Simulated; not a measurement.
# SbZn, r2SCAN with spin-orbit coupling: a self-consistent calculation at fixed positions

Program: an electronic-structure code (development build), plane waves with its own PAW datasets. The cell is a known structure type with other elements put in, then strained and with its atoms displaced. It was generated, and needn't be a real material.

## Input

Lengths are in Å, energies in eV and positions fractional. Keys for the starting density, mixing and convergence are left out.

```yaml
crystal:
  lattice:
    - [0.029803, 2.855949, 2.750603]
    - [2.713069, 0.065565, 2.714842]
    - [2.710541, 2.817659, 0.068093]
  atoms:
    - { symbol: Sb, position: [0.98147, 0.016735, 0.004292] }
    - { symbol: Zn, position: [0.52302, 0.428392, 0.583745] }
kpoints:
  mp_grid: { grid: [6, 6, 6], shift: [0.5, 0.5, 0.0] }
magnetization:
  noncollinear: true
  spin_orbit: true
scf:
  occupations: { method: fermi_dirac, width: 0.1294 }
hamiltonian:
  pseudopotentials: { kind: paw_fr }
  xc: r2scan
basis:
  ecutwfc: 500
```

## Result

- Free energy: -9811.2871 eV per cell, -4905.6435 eV per atom (its zero depends on the PAW datasets)
- Energy extrapolated to zero smearing: -9811.2634 eV per cell
- Valence electrons: 27
- k-points at the start of the run: 108
- Spin: spinor wavefunctions, with every site's spin moment under 0.01 μB

Electrons near each atom are the smooth valence density's integral over a sphere (radii in Å: Sb 1.40, Zn 1.40). The spheres may overlap, only waves up to 11 Å⁻¹ are summed, and the values aren't ionic charges.

| Atom | Electrons |
|---|---|
| Sb 1 | 13.25 |
| Zn 2 | 11.45 |

Long-wave Fourier components of the smooth valence density, as its integral over the cell times exp(-iG·r), in electrons:

| h k l | d, Å | Re | Im |
|---|---|---|---|
| 1 1 1 | 3.217 | 0.85 | 1.78 |
| 1 0 0 | 3.170 | 0.63 | 2.34 |
| 0 1 0 | 3.117 | 1.37 | -4.74 |
| 0 0 1 | 3.112 | 1.72 | 4.10 |
| 1 0 1 | 2.802 | 14.6 | -4.33 |
| 1 1 0 | 2.697 | 15.6 | 2.49 |
| 0 1 1 | 2.697 | 15.9 | -1.66 |
| 2 1 1 | 1.981 | 11.6 | -1.69 |
| 1 1 2 | 1.952 | 10.2 | -4.49 |
| 1 -1 0 | 1.934 | 10.6 | -2.26 |
| 1 2 1 | 1.918 | 11.5 | 0.73 |
| 0 1 -1 | 1.908 | 8.91 | 4.66 |
| 1 0 -1 | 1.896 | 11.0 | 3.05 |
| 2 1 2 | 1.702 | 1.24 | 4.62 |

This state isn't known to be the ground state.
